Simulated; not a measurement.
# Nb, r2SCAN: a self-consistent calculation at fixed positions

Program: an electronic-structure code (development build), plane waves with its own PAW datasets. The cell matches entry 4001053 of the Crystallography Open Database, at 1.016 times its volume per atom.

## Input

Lengths are in Å, energies in eV and positions fractional. Keys for the starting density, mixing and convergence are left out.

```yaml
crystal:
  lattice:
    - [-1.676539, 1.676539, 1.676539]
    - [1.676539, -1.676539, 1.676539]
    - [1.676539, 1.676539, -1.676539]
  atoms:
    - { symbol: Nb, position: [0.0, 0.0, 0.0] }
kpoints:
  mp_grid: { grid: [7, 7, 7], shift: [0.0, 0.0, 0.0] }
magnetization:
  spin_polarized: false
scf:
  occupations: { method: gaussian, width: 0.0485 }
  lower_state_search: "off"
hamiltonian:
  pseudopotentials: { kind: paw }
  xc: r2scan
basis:
  ecutwfc: 500
```

## Result

- Free energy: -4563.5931 eV per cell, -4563.5931 eV per atom (its zero depends on the PAW datasets)
- Energy extrapolated to zero smearing: -4563.5909 eV per cell
- Valence electrons: 13
- k-points at the start of the run: 20
- Spin: not polarised

Electrons near each atom are the smooth valence density's integral over a sphere (radii in Å: Nb 1.40). The spheres may overlap, only waves up to 11 Å⁻¹ are summed, and the values aren't ionic charges.

| Atom | Electrons |
|---|---|
| Nb 1 | 11.36 |

Long-wave Fourier components of the smooth valence density, as its integral over the cell times exp(-iG·r), in electrons:

| h k l | d, Å | Re | Im |
|---|---|---|---|
| 0 0 1 | 2.371 | 4.92 | 0.00 |
| 0 1 0 | 2.371 | 4.92 | 0.00 |
| 0 1 -1 | 2.371 | 4.92 | 0.00 |
| 1 0 0 | 2.371 | 4.92 | 0.00 |
| 1 0 -1 | 2.371 | 4.92 | 0.00 |
| 1 -1 0 | 2.371 | 4.92 | 0.00 |
| 1 1 -1 | 1.677 | 2.51 | 0.00 |
| 1 -1 1 | 1.677 | 2.51 | 0.00 |
| 1 -1 -1 | 1.677 | 2.51 | 0.00 |
| 0 1 1 | 1.369 | 1.29 | 0.00 |
| 0 1 -2 | 1.369 | 1.29 | 0.00 |
| 0 2 -1 | 1.369 | 1.29 | 0.00 |
| 1 0 1 | 1.369 | 1.29 | 0.00 |
| 1 0 -2 | 1.369 | 1.29 | 0.00 |

This state isn't known to be the ground state.
